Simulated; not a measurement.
# AlAsN4, r2SCAN with spin-orbit coupling: a self-consistent calculation at fixed positions

Program: an electronic-structure code (development build), plane waves with its own PAW datasets. The cell is a known structure type with other elements put in, at an estimated volume. It was generated, and needn't be a real material.

## Input

Lengths are in Å, energies in eV and positions fractional. Keys for the starting density, mixing and convergence are left out.

```yaml
crystal:
  lattice:
    - [-2.443094, 2.443094, 3.310641]
    - [2.443094, -2.443094, 3.310641]
    - [2.443094, 2.443094, -3.310641]
  atoms:
    - { symbol: Al, position: [0.0, 0.0, 0.0] }
    - { symbol: As, position: [0.25, 0.75, 0.5] }
    - { symbol: "N", position: [0.389, 0.35, 0.503] }
    - { symbol: "N", position: [0.65, 0.153, 0.039] }
    - { symbol: "N", position: [0.847, 0.886, 0.497] }
    - { symbol: "N", position: [0.114, 0.611, 0.961] }
kpoints:
  mp_grid: { grid: [5, 5, 5], shift: [0.0, 0.0, 0.0] }
magnetization:
  noncollinear: true
  spin_orbit: true
scf:
  occupations: { method: fermi_dirac }
hamiltonian:
  pseudopotentials: { kind: paw_fr }
  xc: r2scan
basis:
  ecutwfc: 500
```

## Result

- Free energy: -6930.9626 eV per cell, -1155.1604 eV per atom (its zero depends on the PAW datasets)
- Energy extrapolated to zero smearing: -6930.8784 eV per cell
- Valence electrons: 38
- k-points at the start of the run: 21
- Spin: spinor wavefunctions, with every site's spin moment under 0.01 μB

Electrons near each atom are the smooth valence density's integral over a sphere (radii in Å: Al 1.40, As 1.40, N 1.02). The spheres may overlap, only waves up to 11 Å⁻¹ are summed, and the values aren't ionic charges.

| Atom | Electrons |
|---|---|
| Al 1 | 3.25 |
| As 2 | 14.21 |
| N 3 | 4.53 |
| N 4 | 4.53 |
| N 5 | 4.53 |
| N 6 | 4.53 |

Long-wave Fourier components of the smooth valence density, as its integral over the cell times exp(-iG·r), in electrons:

| h k l | d, Å | Re | Im |
|---|---|---|---|
| 0 1 0 | 3.932 | 0.86 | 10.0 |
| 0 1 -1 | 3.932 | 0.86 | -10.0 |
| 1 0 0 | 3.932 | 0.86 | -10.0 |
| 1 0 -1 | 3.932 | 0.86 | 10.0 |
| 0 0 1 | 3.455 | -10.1 | 0.00 |
| 1 -1 0 | 3.455 | -10.1 | 0.00 |
| 1 1 -1 | 3.311 | -8.51 | 0.00 |
| 1 -1 1 | 2.443 | -1.69 | 0.00 |
| 1 -1 -1 | 2.443 | -1.69 | 0.00 |
| 0 2 -1 | 2.390 | 8.56 | -10.3 |
| 1 1 0 | 2.390 | 8.56 | 10.3 |
| 1 1 -2 | 2.390 | 8.56 | 10.3 |
| 2 0 -1 | 2.390 | 8.56 | -10.3 |
| 2 -1 -1 | 2.075 | 1.39 | -8.04 |

A later search on this cell and these settings reached a state 210 meV per atom lower, so the state above isn't the ground state.
